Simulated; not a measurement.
# Li2Be2B2O6, r2SCAN: a self-consistent calculation at fixed positions

Program: an electronic-structure code (development build), plane waves with its own PAW datasets. The cell is strained, with displaced atoms. It was generated, and needn't be a real material.

## Input

Lengths are in Å, energies in eV and positions fractional. Keys for the starting density, mixing and convergence are left out.

```yaml
crystal:
  lattice:
    - [4.573877, -0.014342, 0.04151]
    - [2.2321, 3.895113, 0.096721]
    - [1.843723, 1.515011, 5.331453]
  atoms:
    - { symbol: Li, position: [0.719617, 0.142584, 0.174247] }
    - { symbol: Li, position: [0.274979, 0.855382, 0.850187] }
    - { symbol: Be, position: [0.370503, 0.700479, 0.341536] }
    - { symbol: Be, position: [0.64027, 0.264898, 0.676822] }
    - { symbol: B, position: [0.081598, 0.375655, 0.257021] }
    - { symbol: B, position: [0.933609, 0.614385, 0.730623] }
    - { symbol: O, position: [0.099823, 0.698901, 0.220151] }
    - { symbol: O, position: [0.871387, 0.306652, 0.783911] }
    - { symbol: O, position: [0.332099, 0.071223, 0.26204] }
    - { symbol: O, position: [0.647654, 0.898221, 0.743887] }
    - { symbol: O, position: [0.254934, 0.559236, 0.663199] }
    - { symbol: O, position: [0.75421, 0.405677, 0.319059] }
kpoints:
  mp_grid: { grid: [5, 5, 4], shift: [0.0, 0.5, 0.0] }
magnetization:
  spin_polarized: false
scf:
  occupations: { method: gaussian, width: 0.1316 }
  lower_state_search: "off"
hamiltonian:
  pseudopotentials: { kind: paw }
  xc: r2scan
total_charge: -1
basis:
  ecutwfc: 500
```

## Result

- Free energy: -4325.8681 eV per cell, -360.4890 eV per atom (its zero depends on the PAW datasets)
- Energy extrapolated to zero smearing: -4325.8565 eV per cell
- Valence electrons: 53
- k-points at the start of the run: 51
- Spin: not polarised

Electrons near each atom are the smooth valence density's integral over a sphere (radii in Å: Li 1.40, Be 1.31, B 1.15, O 0.95). The spheres may overlap, only waves up to 11 Å⁻¹ are summed, and the values aren't ionic charges.

| Atom | Electrons |
|---|---|
| Li 1 | 4.40 |
| Li 2 | 4.27 |
| Be 3 | 5.30 |
| Be 4 | 5.17 |
| B 5 | 5.79 |
| B 6 | 5.81 |
| O 7 | 6.00 |
| O 8 | 6.02 |
| O 9 | 6.17 |
| O 10 | 6.14 |
| O 11 | 6.13 |
| O 12 | 6.08 |

Long-wave Fourier components of the smooth valence density, as its integral over the cell times exp(-iG·r), in electrons:

| h k l | d, Å | Re | Im |
|---|---|---|---|
| 0 0 1 | 5.284 | -2.57 | -0.47 |
| 1 0 0 | 3.927 | 3.27 | 0.25 |
| 1 1 1 | 3.775 | -1.93 | -1.59 |
| 0 1 0 | 3.731 | -3.69 | -0.19 |
| 0 1 1 | 3.584 | 1.06 | -0.64 |
| 1 1 0 | 3.552 | 0.47 | -0.58 |
| 1 0 1 | 3.418 | -2.81 | -0.63 |
| 1 0 -1 | 2.939 | 5.63 | 1.66 |
| 1 1 2 | 2.745 | 15.5 | 1.78 |
| 0 1 -1 | 2.697 | 6.82 | 1.08 |
| 0 0 2 | 2.642 | -24.5 | 0.15 |
| 0 1 2 | 2.536 | 3.42 | 1.63 |
| 1 1 -1 | 2.500 | 1.13 | 0.12 |
| 1 0 2 | 2.370 | -6.12 | -1.42 |

This state isn't known to be the ground state.
